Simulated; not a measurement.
# Cl4, BLYP: a self-consistent calculation at fixed positions

Program: an electronic-structure code (development build), plane waves with its own PAW datasets. The cell is a known structure type with other elements put in, then strained and with its atoms displaced. It was generated, and needn't be a real material.

## Input

Lengths are in Å, energies in eV and positions fractional. Keys for the starting density, mixing and convergence are left out.

```yaml
crystal:
  lattice:
    - [3.209639, 2.220505, -0.000193]
    - [3.208916, -2.219459, -0.000939]
    - [0.001465, -0.001399, -8.298793]
  atoms:
    - { symbol: Cl, position: [0.132001, 0.85982, 0.890233] }
    - { symbol: Cl, position: [0.35801, 0.640259, 0.393535] }
    - { symbol: Cl, position: [0.845193, 0.154588, 0.107797] }
    - { symbol: Cl, position: [0.631421, 0.374968, 0.607633] }
kpoints:
  mp_grid: { grid: [5, 5, 2], shift: [0.0, 0.0, 0.0] }
magnetization:
  spin_polarized: false
scf:
  occupations: { method: fermi_dirac, width: 0.0214 }
  lower_state_search: "off"
hamiltonian:
  pseudopotentials: { kind: paw }
  xc: blyp
basis:
  ecutwfc: 420
```

## Result

- Free energy: -4337.9025 eV per cell, -1084.4756 eV per atom (its zero depends on the PAW datasets)
- Energy extrapolated to zero smearing: -4337.9025 eV per cell
- Valence electrons: 28
- k-points at the start of the run: 26
- Spin: not polarised

Electrons near each atom are the smooth valence density's integral over a sphere (radii in Å: Cl 1.28). The spheres may overlap, only waves up to 11 Å⁻¹ are summed, and the values aren't ionic charges.

| Atom | Electrons |
|---|---|
| Cl 1 | 6.00 |
| Cl 2 | 6.05 |
| Cl 3 | 6.00 |
| Cl 4 | 6.05 |

Long-wave Fourier components of the smooth valence density, as its integral over the cell times exp(-iG·r), in electrons:

| h k l | d, Å | Re | Im |
|---|---|---|---|
| 0 0 1 | 8.299 | -0.07 | 0.10 |
| 0 0 2 | 4.149 | 4.14 | 0.01 |
| 1 0 0 | 3.652 | -0.28 | 0.20 |
| 0 1 0 | 3.651 | -0.58 | 0.04 |
| 1 0 -1 | 3.343 | 7.43 | 0.27 |
| 1 0 1 | 3.343 | 7.79 | 0.59 |
| 0 1 1 | 3.342 | 7.26 | -0.38 |
| 0 1 -1 | 3.341 | 7.96 | -0.41 |
| 1 1 0 | 3.209 | 14.4 | 0.08 |
| 1 1 1 | 2.994 | -0.05 | 0.26 |
| 1 1 -1 | 2.993 | -0.05 | 0.16 |
| 0 0 3 | 2.766 | -0.17 | -0.08 |
| 0 1 2 | 2.742 | -9.16 | 0.41 |
| 1 0 -2 | 2.741 | -9.10 | -0.44 |

This state isn't known to be the ground state.
